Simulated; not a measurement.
# La2Mg2Ag2, PBE: a self-consistent calculation at fixed positions

Program: an electronic-structure code (development build), plane waves with its own PAW datasets. The cell is a slab in vacuum. It was generated, and needn't be a real material.

## Input

Lengths are in Å, energies in eV and positions fractional. Keys for the starting density, mixing and convergence are left out.

```yaml
crystal:
  lattice:
    - [4.549821, 0.0, 0.0]
    - [-0.101426, 7.5328, 0.0]
    - [0.0, 0.0, 11.278642]
  atoms:
    - { symbol: La, position: [0.481089, 0.991304, 0.283293] }
    - { symbol: La, position: [0.458805, 0.436884, 0.292563] }
    - { symbol: Mg, position: [0.407032, 0.270747, 0.033501] }
    - { symbol: Mg, position: [0.030585, 0.737548, 0.194511] }
    - { symbol: Ag, position: [0.437696, 0.746703, 0.063243] }
    - { symbol: Ag, position: [0.983885, 0.219353, 0.181283] }
kpoints:
  mp_grid: { grid: [4, 3, 1], shift: [0.0, 0.5, 0.0] }
magnetization:
  spin_polarized: false
scf:
  occupations: { method: fermi_dirac, width: 0.0117 }
  lower_state_search: "off"
hamiltonian:
  pseudopotentials: { kind: paw }
  xc: pbe
basis:
  ecutwfc: 420
```

## Result

- Free energy: -31525.2979 eV per cell, -5254.2163 eV per atom (its zero depends on the PAW datasets)
- Energy extrapolated to zero smearing: -31525.2955 eV per cell
- Valence electrons: 80
- k-points at the start of the run: 7
- Spin: not polarised

Electrons near each atom are the smooth valence density's integral over a sphere (radii in Å: La 1.40, Mg 1.40, Ag 1.40). The spheres may overlap, only waves up to 11 Å⁻¹ are summed, and the values aren't ionic charges.

| Atom | Electrons |
|---|---|
| La 1 | 8.25 |
| La 2 | 8.22 |
| Mg 3 | 8.82 |
| Mg 4 | 9.10 |
| Ag 5 | 18.03 |
| Ag 6 | 18.16 |

Long-wave Fourier components of the smooth valence density, as the integral over the cell of the density times exp(-iG·r), in electrons:

| h k l | d, Å | Re | Im |
|---|---|---|---|
| 0 0 1 | 11.279 | 32.8 | -54.7 |
| 0 1 0 | 7.533 | 1.83 | -2.56 |
| 0 1 1 | 6.264 | -4.87 | 1.28 |
| 0 1 -1 | 6.264 | 4.82 | 6.63 |
| 0 0 2 | 5.639 | -12.2 | -27.0 |
| 1 0 0 | 4.549 | -10.3 | -13.0 |
| 0 1 2 | 4.514 | -0.94 | 7.52 |
| 0 1 -2 | 4.514 | -5.95 | 10.7 |
| 1 0 1 | 4.219 | -13.3 | -11.6 |
| 1 0 -1 | 4.219 | -2.14 | -6.52 |
| 1 -1 0 | 3.918 | -1.11 | 13.8 |
| 1 1 0 | 3.871 | 6.62 | -10.3 |
| 0 2 0 | 3.766 | -33.9 | -0.88 |
| 0 0 3 | 3.760 | -1.79 | -1.87 |

This state isn't known to be the ground state.
